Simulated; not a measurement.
# Eu2Ir4, PBE +U: a self-consistent calculation at fixed positions

Program: an electronic-structure code (development build), plane waves with its own PAW datasets. The cell is a known structure type with other elements put in, then strained and with its atoms displaced. It was generated, and needn't be a real material.

## Input

Lengths are in Å, energies in eV and positions fractional. Keys for the starting density, mixing and convergence are left out.

```yaml
crystal:
  lattice:
    - [0.113878, 4.021304, 3.904142]
    - [4.049237, 0.010968, 4.007053]
    - [4.017784, 4.092762, 0.042421]
  atoms:
    - { symbol: Eu, position: [0.003358, 0.95779, 0.004727] }
    - { symbol: Eu, position: [0.266316, 0.202355, 0.257128] }
    - { symbol: Ir, position: [0.611796, 0.65053, 0.629345] }
    - { symbol: Ir, position: [0.14372, 0.625221, 0.603583] }
    - { symbol: Ir, position: [0.615805, 0.634296, 0.13906] }
    - { symbol: Ir, position: [0.620634, 0.12121, 0.614843] }
kpoints:
  mp_grid: { grid: [4, 4, 4], shift: [0.5, 0.5, 0.0] }
magnetization:
  spin_polarized: false
scf:
  occupations: { method: fermi_dirac }
hamiltonian:
  pseudopotentials: { kind: paw }
  xc: pbe
  hubbard:
    projectors: all-electron-ortho-atomic
    sites: [{ species: Eu, l: f, u: 4.29, j: 0.81 }]
basis:
  ecutwfc: 420
```

## Result

- Free energy: -65263.6348 eV per cell, -10877.2725 eV per atom (its zero depends on the PAW datasets)
- Energy extrapolated to zero smearing: -65263.5245 eV per cell
- Valence electrons: 102
- k-points at the start of the run: 32
- Spin: not polarised

Electrons near each atom are the smooth valence density's integral over a sphere (radii in Å: Eu 1.40, Ir 1.40). The spheres may overlap, only waves up to 11 Å⁻¹ are summed, and the values aren't ionic charges.

| Atom | Electrons |
|---|---|
| Eu 1 | 14.65 |
| Eu 2 | 14.66 |
| Ir 3 | 15.83 |
| Ir 4 | 15.86 |
| Ir 5 | 15.85 |
| Ir 6 | 15.81 |

Eigenvalues of the Hubbard occupation matrices (for one spin):

- Eu 1 4f: 0.02 0.03 0.03 0.05 1.00 1.00 1.00
- Eu 2 4f: 0.02 0.03 0.04 0.04 1.00 1.00 1.00

Long-wave Fourier components of the smooth valence density, as its integral over the cell times exp(-iG·r), in electrons:

| h k l | d, Å | Re | Im |
|---|---|---|---|
| 1 1 1 | 4.668 | -7.03 | -4.91 |
| 0 1 0 | 4.652 | -0.33 | 12.4 |
| 0 0 1 | 4.599 | -9.13 | 3.26 |
| 1 0 0 | 4.492 | -10.1 | 3.24 |
| 1 0 1 | 4.051 | 2.14 | 1.20 |
| 0 1 1 | 3.974 | 0.11 | -0.07 |
| 1 1 0 | 3.932 | -0.26 | 0.46 |
| 1 1 2 | 2.867 | 17.8 | 8.72 |
| 1 2 1 | 2.848 | 16.3 | 8.10 |
| 0 1 -1 | 2.844 | 16.8 | 3.28 |
| 1 -1 0 | 2.807 | 16.4 | -1.66 |
| 2 1 1 | 2.799 | 17.4 | 4.33 |
| 1 0 -1 | 2.745 | 17.6 | 1.19 |
| 1 0 2 | 2.448 | 20.7 | 17.5 |

This state isn't known to be the ground state.
